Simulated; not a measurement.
# Er2As2Al2Li4Pt2, PBE: a self-consistent calculation at fixed positions

Program: an electronic-structure code (development build), plane waves with its own PAW datasets. The cell is a stack of two films. It was generated, and needn't be a real material.

## Input

Lengths are in Å, energies in eV and positions fractional. Keys for the starting density, mixing and convergence are left out.

```yaml
crystal:
  lattice:
    - [4.227151, -0.004093, 0.004717]
    - [2.110031, 3.652265, -0.010313]
    - [0.016691, -0.051771, 14.825323]
  atoms:
    - { symbol: Er, position: [0.509938, 0.012522, 0.057461] }
    - { symbol: Er, position: [0.800871, 0.42616, 0.275493] }
    - { symbol: As, position: [0.141562, 0.724035, 0.172582] }
    - { symbol: As, position: [0.457929, 0.052644, 0.378077] }
    - { symbol: Al, position: [0.324671, 0.042644, 0.506816] }
    - { symbol: Al, position: [0.618397, 0.408087, 0.741303] }
    - { symbol: Li, position: [0.942657, 0.69409, 0.621975] }
    - { symbol: Li, position: [0.315408, 0.029326, 0.867345] }
    - { symbol: Li, position: [0.62472, 0.397239, 0.564037] }
    - { symbol: Li, position: [0.948314, 0.749172, 0.812132] }
    - { symbol: Pt, position: [0.338441, 0.036792, 0.682627] }
    - { symbol: Pt, position: [0.656136, 0.353309, 0.930882] }
kpoints:
  mp_grid: { grid: [5, 5, 2], shift: [0.0, 0.0, 0.0] }
magnetization:
  spin_polarized: false
scf:
  occupations: { method: fermi_dirac }
  lower_state_search: "off"
hamiltonian:
  pseudopotentials: { kind: paw }
  xc: pbe
basis:
  ecutwfc: 420
```

## Result

- Free energy: -60830.1191 eV per cell, -5069.1766 eV per atom (its zero depends on the PAW datasets)
- Energy extrapolated to zero smearing: -60829.5208 eV per cell
- Valence electrons: 128
- k-points at the start of the run: 26
- Spin: not polarised

Electrons near each atom are the smooth valence density's integral over a sphere (radii in Å: Er 1.40, As 1.40, Al 1.40, Li 1.40, Pt 1.40). The spheres may overlap, only waves up to 11 Å⁻¹ are summed, and the values aren't ionic charges.

| Atom | Electrons |
|---|---|
| Er 1 | 20.01 |
| Er 2 | 20.03 |
| As 3 | 14.19 |
| As 4 | 14.39 |
| Al 5 | 2.59 |
| Al 6 | 2.24 |
| Li 7 | 3.13 |
| Li 8 | 3.03 |
| Li 9 | 2.92 |
| Li 10 | 2.83 |
| Pt 11 | 17.08 |
| Pt 12 | 16.97 |

Long-wave Fourier components of the smooth valence density, as its integral over the cell times exp(-iG·r), in electrons:

| h k l | d, Å | Re | Im |
|---|---|---|---|
| 0 0 1 | 14.825 | 17.0 | -17.7 |
| 0 0 2 | 7.412 | -11.9 | -4.83 |
| 0 0 3 | 4.942 | 26.3 | 4.93 |
| 0 0 4 | 3.706 | -6.54 | 6.48 |
| 1 0 0 | 3.662 | -28.3 | 5.13 |
| 1 1 0 | 3.656 | -14.7 | -13.5 |
| 0 1 0 | 3.654 | 15.1 | -12.4 |
| 1 0 1 | 3.560 | 2.40 | 2.47 |
| 0 1 -1 | 3.554 | -5.15 | -9.97 |
| 1 1 -1 | 3.551 | 9.94 | 9.46 |
| 1 0 -1 | 3.551 | -17.7 | 14.0 |
| 1 1 1 | 3.549 | 10.1 | 11.3 |
| 0 1 1 | 3.542 | 4.02 | 10.7 |
| 1 0 2 | 3.290 | -42.3 | -0.84 |

This state isn't known to be the ground state.
